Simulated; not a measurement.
# Br2Se6Rb2Sb2, r2SCAN: a self-consistent calculation at fixed positions

Program: an electronic-structure code (development build), plane waves with its own PAW datasets. The cell is a known structure type with other elements put in, at an estimated volume. It was generated, and needn't be a real material.

## Input

Lengths are in Å, energies in eV and positions fractional. Keys for the starting density, mixing and convergence are left out.

```yaml
crystal:
  lattice:
    - [8.453927, 0.0, 0.0]
    - [-1.151957, 4.732688, 0.0]
    - [-3.329216, -2.63952, 8.778615]
  atoms:
    - { symbol: Br, position: [0.7687, 0.4343, 0.0704] }
    - { symbol: Br, position: [0.2313, 0.5657, 0.9296] }
    - { symbol: Se, position: [0.435, 0.403, 0.32] }
    - { symbol: Se, position: [0.565, 0.597, 0.68] }
    - { symbol: Rb, position: [0.6864, 0.0097, 0.3447] }
    - { symbol: Rb, position: [0.3136, 0.9903, 0.6553] }
    - { symbol: Sb, position: [0.1626, 0.3091, 0.2099] }
    - { symbol: Sb, position: [0.8374, 0.6909, 0.7901] }
    - { symbol: Se, position: [0.125, 0.306, 0.415] }
    - { symbol: Se, position: [0.875, 0.694, 0.585] }
    - { symbol: Se, position: [0.236, 0.764, 0.301] }
    - { symbol: Se, position: [0.764, 0.236, 0.699] }
kpoints:
  mp_grid: { grid: [3, 4, 2], shift: [0.5, 0.5, 0.5] }
magnetization:
  spin_polarized: false
scf:
  occupations: { method: fermi_dirac }
  lower_state_search: "off"
hamiltonian:
  pseudopotentials: { kind: paw }
  xc: r2scan
basis:
  ecutwfc: 500
```

## Result

- Free energy: -57998.5048 eV per cell, -4833.2087 eV per atom (its zero depends on the PAW datasets)
- Energy extrapolated to zero smearing: -57998.3807 eV per cell
- Valence electrons: 158
- k-points at the start of the run: 12
- Spin: not polarised

Electrons near each atom are the smooth valence density's integral over a sphere (radii in Å: Br 1.40, Se 1.40, Rb 1.40, Sb 1.40). The spheres may overlap, only waves up to 11 Å⁻¹ are summed, and the values aren't ionic charges.

| Atom | Electrons |
|---|---|
| Br 1 | 6.01 |
| Br 2 | 6.01 |
| Se 3 | 15.49 |
| Se 4 | 15.49 |
| Rb 5 | 7.52 |
| Rb 6 | 7.52 |
| Sb 7 | 14.30 |
| Sb 8 | 14.30 |
| Se 9 | 15.40 |
| Se 10 | 15.40 |
| Se 11 | 15.44 |
| Se 12 | 15.44 |

Long-wave Fourier components of the smooth valence density, as its integral over the cell times exp(-iG·r), in electrons:

| h k l | d, Å | Re | Im |
|---|---|---|---|
| 0 0 1 | 8.779 | -39.0 | 0.00 |
| 1 0 0 | 7.520 | 5.87 | 0.00 |
| 1 0 -1 | 7.358 | 55.3 | 0.00 |
| 1 0 1 | 4.831 | -50.2 | 0.00 |
| 1 0 -2 | 4.703 | -13.5 | 0.00 |
| 0 1 -1 | 4.604 | 24.0 | 0.00 |
| 1 -1 0 | 4.593 | 14.8 | 0.00 |
| 0 1 0 | 4.532 | -33.6 | 0.00 |
| 0 0 2 | 4.389 | -43.0 | 0.00 |
| 1 -1 1 | 4.149 | 15.1 | 0.00 |
| 2 0 -1 | 4.105 | 19.6 | 0.00 |
| 1 -1 -1 | 3.995 | -34.3 | 0.00 |
| 2 0 0 | 3.760 | -32.0 | 0.00 |
| 0 1 -2 | 3.736 | -0.23 | 0.00 |

This state isn't known to be the ground state.
